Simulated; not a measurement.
# LuBi2O4Br, revPBE: a self-consistent calculation at fixed positions

Program: an electronic-structure code (development build), plane waves with its own PAW datasets. The cell is a slab in vacuum. It was generated, and needn't be a real material.

## Input

Lengths are in Å, energies in eV and positions fractional. Keys for the starting density, mixing and convergence are left out.

```yaml
crystal:
  lattice:
    - [9.27229, 0.0, 0.0]
    - [-0.021193, -3.797839, 0.0]
    - [0.0, 0.0, 19.02830492]
  atoms:
    - { symbol: Lu, position: [0.998347, 0.963968, 0.44772898] }
    - { symbol: Bi, position: [0.699087, 0.44721, 0.53646877] }
    - { symbol: Bi, position: [0.254706, 0.572862, 0.55004154] }
    - { symbol: O, position: [0.842816, 0.985802, 0.54604806] }
    - { symbol: O, position: [0.84852, 0.426646, 0.46094803] }
    - { symbol: O, position: [0.158419, 0.983787, 0.55329705] }
    - { symbol: O, position: [0.159916, 0.444079, 0.44670295] }
    - { symbol: Br, position: [0.502672, 0.995621, 0.45027992] }
kpoints:
  mp_grid: { grid: [2, 5, 1], shift: [0.5, 0.0, 0.0] }
magnetization:
  spin_polarized: false
scf:
  occupations: { method: fermi_dirac, width: 0.0196 }
  lower_state_search: "off"
hamiltonian:
  pseudopotentials: { kind: paw }
  xc: revpbe
efield:
  axis: 3
  dipole_correction: true
basis:
  ecutwfc: 420
```

## Result

- Free energy: -44619.5728 eV per cell, -5577.4466 eV per atom (its zero depends on the PAW datasets)
- Energy extrapolated to zero smearing: -44619.5728 eV per cell
- Valence electrons: 86
- k-points at the start of the run: 5
- Spin: not polarised

Electrons near each atom are the smooth valence density's integral over a sphere (radii in Å: Lu 1.40, Bi 1.40, O 0.95, Br 1.40). The spheres may overlap, only waves up to 11 Å⁻¹ are summed, and the values aren't ionic charges.

| Atom | Electrons |
|---|---|
| Lu 1 | 22.72 |
| Bi 2 | 12.82 |
| Bi 3 | 13.17 |
| O 4 | 5.58 |
| O 5 | 5.71 |
| O 6 | 5.81 |
| O 7 | 5.59 |
| Br 8 | 6.04 |

Long-wave Fourier components of the smooth valence density, as its integral over the cell times exp(-iG·r), in electrons:

| h k l | d, Å | Re | Im |
|---|---|---|---|
| 0 0 1 | 19.028 | -81.0 | -1.96 |
| 0 0 2 | 9.514 | 67.1 | 3.64 |
| 1 0 0 | 9.272 | 25.4 | -0.47 |
| 1 0 1 | 8.335 | -22.9 | -6.37 |
| 1 0 -1 | 8.335 | -25.0 | 6.28 |
| 1 0 2 | 6.640 | 18.0 | 13.3 |
| 1 0 -2 | 6.640 | 21.5 | -10.4 |
| 0 0 3 | 6.343 | -47.1 | -4.77 |
| 1 0 3 | 5.235 | -11.3 | -19.1 |
| 1 0 -3 | 5.235 | -15.4 | 12.7 |
| 0 0 4 | 4.757 | 24.8 | 5.15 |
| 2 0 0 | 4.636 | -2.69 | -5.24 |
| 2 0 1 | 4.504 | 3.84 | -8.45 |
| 2 0 -1 | 4.504 | 1.62 | 18.2 |

This state isn't known to be the ground state.
